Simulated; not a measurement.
# S8Sr4Sn2, r2SCAN: a self-consistent calculation at fixed positions

Program: an electronic-structure code (development build), plane waves with its own PAW datasets. The cell is a known structure type with other elements put in, at an estimated volume. It was generated, and needn't be a real material.

## Input

Lengths are in Å, energies in eV and positions fractional. Keys for the starting density, mixing and convergence are left out.

```yaml
crystal:
  lattice:
    - [-10.041665, 0.0, 0.0]
    - [0.0, -5.147281, 3.618183]
    - [0.0, 5.147281, 3.618183]
  atoms:
    - { symbol: S, position: [0.4381, 0.1397, 0.5761] }
    - { symbol: S, position: [0.5619, 0.5761, 0.1397] }
    - { symbol: S, position: [0.0619, 0.1397, 0.5761] }
    - { symbol: S, position: [0.9381, 0.5761, 0.1397] }
    - { symbol: Sr, position: [0.75, 0.3625, 0.7417] }
    - { symbol: Sr, position: [0.25, 0.7417, 0.3625] }
    - { symbol: S, position: [0.75, 0.8363, 0.6957] }
    - { symbol: S, position: [0.25, 0.6957, 0.8363] }
    - { symbol: Sn, position: [0.75, 0.7632, 0.3122] }
    - { symbol: Sn, position: [0.25, 0.3122, 0.7632] }
    - { symbol: S, position: [0.75, 0.1121, 0.2645] }
    - { symbol: S, position: [0.25, 0.2645, 0.1121] }
    - { symbol: Sr, position: [0.0, 0.0, 0.0] }
    - { symbol: Sr, position: [0.5, 0.0, 0.0] }
kpoints:
  mp_grid: { grid: [2, 3, 3], shift: [0.0, 0.5, 0.5] }
magnetization:
  spin_polarized: false
scf:
  occupations: { method: fermi_dirac }
  lower_state_search: "off"
hamiltonian:
  pseudopotentials: { kind: paw }
  xc: r2scan
basis:
  ecutwfc: 500
```

## Result

- Free energy: -33566.4205 eV per cell, -2397.6015 eV per atom (its zero depends on the PAW datasets)
- Energy extrapolated to zero smearing: -33566.4205 eV per cell
- Valence electrons: 116
- k-points at the start of the run: 8
- Spin: not polarised

Electrons near each atom are the smooth valence density's integral over a sphere (radii in Å: S 1.32, Sr 1.40, Sn 1.40). The spheres may overlap, only waves up to 11 Å⁻¹ are summed, and the values aren't ionic charges.

| Atom | Electrons |
|---|---|
| S 1 | 5.42 |
| S 2 | 5.42 |
| S 3 | 5.42 |
| S 4 | 5.42 |
| Sr 5 | 7.98 |
| Sr 6 | 7.98 |
| S 7 | 5.46 |
| S 8 | 5.46 |
| Sn 9 | 12.68 |
| Sn 10 | 12.68 |
| S 11 | 5.50 |
| S 12 | 5.50 |
| Sr 13 | 7.99 |
| Sr 14 | 7.99 |

Long-wave Fourier components of the smooth valence density, as the integral over the cell of the density times exp(-iG·r), in electrons:

| h k l | d, Å | Re | Im |
|---|---|---|---|
| 0 0 1 | 5.920 | 8.32 | 0.32 |
| 0 1 0 | 5.920 | 8.32 | 0.32 |
| 0 1 -1 | 5.147 | -23.2 | 0.00 |
| 1 0 1 | 5.100 | 14.4 | -3.41 |
| 1 0 -1 | 5.100 | -14.4 | -3.41 |
| 1 1 0 | 5.100 | -14.4 | 3.41 |
| 1 -1 0 | 5.100 | 14.4 | 3.41 |
| 2 0 0 | 5.021 | -27.2 | 0.00 |
| 1 1 -1 | 4.581 | -0.73 | 0.00 |
| 1 -1 1 | 4.581 | 0.73 | 0.00 |
| 2 0 1 | 3.829 | 14.2 | -4.29 |
| 2 0 -1 | 3.829 | 14.2 | 4.29 |
| 2 1 0 | 3.829 | 14.2 | -4.29 |
| 2 -1 0 | 3.829 | 14.2 | 4.29 |

This state isn't known to be the ground state.
